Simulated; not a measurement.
# H2Cd4Rb2S8, r2SCAN: a self-consistent calculation at fixed positions

Program: an electronic-structure code (development build), plane waves with its own PAW datasets. The cell is a known structure type with other elements put in, then strained and with its atoms displaced. It was generated, and needn't be a real material.

## Input

Lengths are in Å, energies in eV and positions fractional. Keys for the starting density, mixing and convergence are left out.

```yaml
crystal:
  lattice:
    - [8.226255, 0.071361, 0.092297]
    - [0.060839, 7.248101, -0.026576]
    - [0.074856, -0.025281, 6.781866]
  atoms:
    - { symbol: H, position: [0.028164, 0.327391, 0.476084] }
    - { symbol: H, position: [0.471949, 0.653476, 0.01608] }
    - { symbol: Cd, position: [0.226263, 0.813104, 0.496608] }
    - { symbol: Cd, position: [0.240186, 0.180645, 0.025015] }
    - { symbol: Cd, position: [0.761619, 0.819453, 0.535509] }
    - { symbol: Cd, position: [0.768331, 0.150595, 2.2e-05] }
    - { symbol: Rb, position: [0.494836, 0.326519, 0.529775] }
    - { symbol: Rb, position: [0.01392, 0.653181, 0.045803] }
    - { symbol: S, position: [0.262886, 0.194959, 0.413268] }
    - { symbol: S, position: [0.23357, 0.784524, 0.909789] }
    - { symbol: S, position: [0.706454, 0.151583, 0.423597] }
    - { symbol: S, position: [0.779354, 0.829796, 0.909183] }
    - { symbol: S, position: [0.992285, 0.700368, 0.371991] }
    - { symbol: S, position: [0.49305, 0.321131, 0.877896] }
    - { symbol: S, position: [0.496599, 0.627735, 0.36056] }
    - { symbol: S, position: [0.986674, 0.398108, 0.860132] }
kpoints:
  mp_grid: { grid: [3, 3, 3], shift: [0.5, 0.0, 0.0] }
magnetization:
  spin_polarized: false
scf:
  occupations: { method: fermi_dirac }
  lower_state_search: "off"
hamiltonian:
  pseudopotentials: { kind: paw }
  xc: r2scan
basis:
  ecutwfc: 500
```

## Result

- Free energy: -46892.6303 eV per cell, -2930.7894 eV per atom (its zero depends on the PAW datasets)
- Energy extrapolated to zero smearing: -46892.4252 eV per cell
- Valence electrons: 148
- k-points at the start of the run: 14
- Spin: not polarised

Electrons near each atom are the smooth valence density's integral over a sphere (radii in Å: H 0.66, Cd 1.40, Rb 1.40, S 1.32). The spheres may overlap, only waves up to 11 Å⁻¹ are summed, and the values aren't ionic charges.

| Atom | Electrons |
|---|---|
| H 1 | 0.39 |
| H 2 | 0.37 |
| Cd 3 | 18.68 |
| Cd 4 | 18.54 |
| Cd 5 | 18.75 |
| Cd 6 | 18.61 |
| Rb 7 | 8.14 |
| Rb 8 | 8.25 |
| S 9 | 5.25 |
| S 10 | 5.26 |
| S 11 | 5.31 |
| S 12 | 5.35 |
| S 13 | 5.59 |
| S 14 | 5.28 |
| S 15 | 5.15 |
| S 16 | 5.25 |

Long-wave Fourier components of the smooth valence density, as its integral over the cell times exp(-iG·r), in electrons:

| h k l | d, Å | Re | Im |
|---|---|---|---|
| 1 0 0 | 8.224 | 6.94 | -0.99 |
| 0 1 0 | 7.247 | 21.3 | 2.95 |
| 0 0 1 | 6.780 | -0.08 | 0.25 |
| 1 1 0 | 5.484 | 0.66 | 22.6 |
| 1 -1 0 | 5.391 | 3.89 | -10.1 |
| 1 0 1 | 5.290 | 5.07 | -1.02 |
| 1 0 -1 | 5.175 | 19.7 | 1.08 |
| 0 1 -1 | 4.970 | 1.90 | -42.9 |
| 0 1 1 | 4.932 | 0.20 | -43.0 |
| 1 1 1 | 4.283 | -9.06 | -4.64 |
| 1 -1 1 | 4.263 | -7.96 | 8.35 |
| 1 1 -1 | 4.245 | -3.07 | -2.58 |
| 1 -1 -1 | 4.179 | -2.97 | 8.04 |
| 2 0 0 | 4.112 | -48.4 | -0.58 |

This state isn't known to be the ground state.
